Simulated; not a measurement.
# TeClCu3Se3, a composed functional: a self-consistent calculation at fixed positions

Program: an electronic-structure code (development build), plane waves with its own PAW datasets. The cell is a known structure type with other elements put in, then strained and with its atoms displaced. It was generated, and needn't be a real material.

## Input

Lengths are in Å, energies in eV and positions fractional. Keys for the starting density, mixing and convergence are left out.

```yaml
crystal:
  lattice:
    - [3.490126, 2.122328, 3.420444]
    - [-3.865675, 2.201523, 3.770528]
    - [-0.119189, -4.097543, 3.456801]
  atoms:
    - { symbol: Te, position: [0.248715, 0.247638, 0.245958] }
    - { symbol: Cl, position: [0.572832, 0.571671, 0.571809] }
    - { symbol: Cu, position: [0.775143, 0.195663, 0.764783] }
    - { symbol: Cu, position: [0.760953, 0.760701, 0.199021] }
    - { symbol: Cu, position: [0.197204, 0.771289, 0.76865] }
    - { symbol: Se, position: [0.967488, 0.461433, 0.972108] }
    - { symbol: Se, position: [0.974879, 0.972976, 0.464018] }
    - { symbol: Se, position: [0.463569, 0.976058, 0.974177] }
kpoints:
  mp_grid: { grid: [2, 2, 2], shift: [0, 0, 0] }
magnetization:
  spin_polarized: false
scf:
  occupations: { method: fermi_dirac }
hamiltonian:
  pseudopotentials: { kind: paw }
  xc:
    exchange: hjs_pbesol
    correlation: pbesol
    exx: { coeff: 0.326, omega: 0.176 }
basis:
  ecutwfc: 420
```

## Result

The hybrid ran on the mesh above. Its free energy and density were then corrected to a 4×3×4 mesh, by adding the change that a PBEsol run showed between the two meshes.

- Free energy: -44137.0788 eV per cell, -5517.1348 eV per atom (its zero depends on the PAW datasets)
- Valence electrons: 128
- k-points at the start of the run: 8
- Spin: not polarised

Electrons near each atom are the smooth valence density's integral over a sphere (radii in Å: Te 1.40, Cl 1.28, Cu 1.40, Se 1.40). The spheres may overlap, only waves up to 11 Å⁻¹ are summed, and the values aren't ionic charges.

| Atom | Electrons |
|---|---|
| Te 1 | 14.35 |
| Cl 2 | 6.31 |
| Cu 3 | 18.76 |
| Cu 4 | 18.84 |
| Cu 5 | 18.84 |
| Se 6 | 15.38 |
| Se 7 | 15.37 |
| Se 8 | 15.37 |

Long-wave Fourier components of the smooth valence density, as its integral over the cell times exp(-iG·r), in electrons:

| h k l | d, Å | Re | Im |
|---|---|---|---|
| 0 1 0 | 5.730 | 18.6 | 8.64 |
| 0 0 1 | 5.291 | 18.1 | 9.02 |
| 1 0 0 | 5.266 | 18.3 | 9.34 |
| 0 1 1 | 4.172 | -3.95 | 1.70 |
| 1 1 0 | 4.131 | -3.85 | -1.82 |
| 1 0 1 | 3.886 | -3.99 | 2.63 |
| 1 -1 0 | 3.665 | -9.12 | -0.29 |
| 0 1 -1 | 3.654 | -10.1 | -1.32 |
| 1 0 -1 | 3.595 | -10.0 | -1.72 |
| 1 1 1 | 3.535 | -37.2 | 41.7 |
| 1 -1 -1 | 3.057 | -33.1 | 53.6 |
| 1 1 -1 | 3.034 | -33.4 | -55.6 |
| 1 -1 1 | 2.971 | -33.3 | -53.6 |
| 0 2 0 | 2.865 | -16.7 | 5.37 |

This state isn't known to be the ground state.
